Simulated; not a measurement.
# MoO6PdSr2, PBE: a self-consistent calculation at fixed positions

Program: an electronic-structure code (development build), plane waves with its own PAW datasets. The cell is disordered. It was generated, and needn't be a real material.

## Input

Lengths are in Å, energies in eV and positions fractional. Keys for the starting density, mixing and convergence are left out.

```yaml
crystal:
  lattice:
    - [4.677402, 0.5443, 0.412409]
    - [0.372339, 5.767898, -0.640413]
    - [-0.370228, -0.553168, 5.132938]
  atoms:
    - { symbol: Mo, position: [0.784517, 0.52306, 0.660416] }
    - { symbol: O, position: [0.52896, 0.370083, 0.316693] }
    - { symbol: O, position: [0.333715, 0.613436, 0.52896] }
    - { symbol: O, position: [0.479092, 0.238894, 0.760029] }
    - { symbol: O, position: [0.774442, 0.472559, 0.11831] }
    - { symbol: O, position: [0.691869, 0.846939, 0.07927] }
    - { symbol: O, position: [0.465502, 0.989906, 0.880048] }
    - { symbol: Pd, position: [0.125722, 0.218569, 0.224575] }
    - { symbol: Sr, position: [0.261903, 0.641083, 0.048008] }
    - { symbol: Sr, position: [0.97971, 0.99668, 0.660405] }
kpoints:
  mp_grid: { grid: [4, 3, 4], shift: [0.0, 0.0, 0.0] }
magnetization:
  spin_polarized: false
scf:
  occupations: { method: fermi_dirac }
  lower_state_search: "off"
hamiltonian:
  pseudopotentials: { kind: paw }
  xc: pbe
basis:
  ecutwfc: 420
```

## Result

- Free energy: -22408.5146 eV per cell, -2240.8515 eV per atom (its zero depends on the PAW datasets)
- Energy extrapolated to zero smearing: -22408.3868 eV per cell
- Valence electrons: 88
- k-points at the start of the run: 26
- Spin: not polarised

Electrons near each atom are the smooth valence density's integral over a sphere (radii in Å: Mo 1.40, O 0.95, Pd 1.40, Sr 1.40). The spheres may overlap, only waves up to 11 Å⁻¹ are summed, and the values aren't ionic charges.

| Atom | Electrons |
|---|---|
| Mo 1 | 12.32 |
| O 2 | 5.44 |
| O 3 | 5.53 |
| O 4 | 5.48 |
| O 5 | 5.47 |
| O 6 | 5.43 |
| O 7 | 5.47 |
| Pd 8 | 17.22 |
| Sr 9 | 8.23 |
| Sr 10 | 8.18 |

Long-wave Fourier components of the smooth valence density, as its integral over the cell times exp(-iG·r), in electrons:

| h k l | d, Å | Re | Im |
|---|---|---|---|
| 0 1 0 | 5.588 | -9.79 | -9.72 |
| 0 0 1 | 5.045 | 5.11 | -2.82 |
| 1 0 0 | 4.656 | -0.32 | -1.45 |
| 0 1 -1 | 4.246 | 17.5 | -0.85 |
| 1 1 0 | 3.926 | -1.91 | -11.7 |
| 1 0 1 | 3.495 | -13.6 | -7.78 |
| 0 1 1 | 3.387 | -4.11 | 5.80 |
| 1 0 -1 | 3.352 | 6.88 | 5.37 |
| 1 -1 0 | 3.307 | 9.65 | -2.37 |
| 1 1 -1 | 3.299 | -3.60 | -3.75 |
| 1 -1 1 | 2.997 | 7.32 | -5.95 |
| 1 1 1 | 2.930 | -17.4 | 1.84 |
| 0 2 0 | 2.794 | 2.56 | -5.02 |
| 0 2 -1 | 2.715 | -7.53 | -12.3 |

This state isn't known to be the ground state.
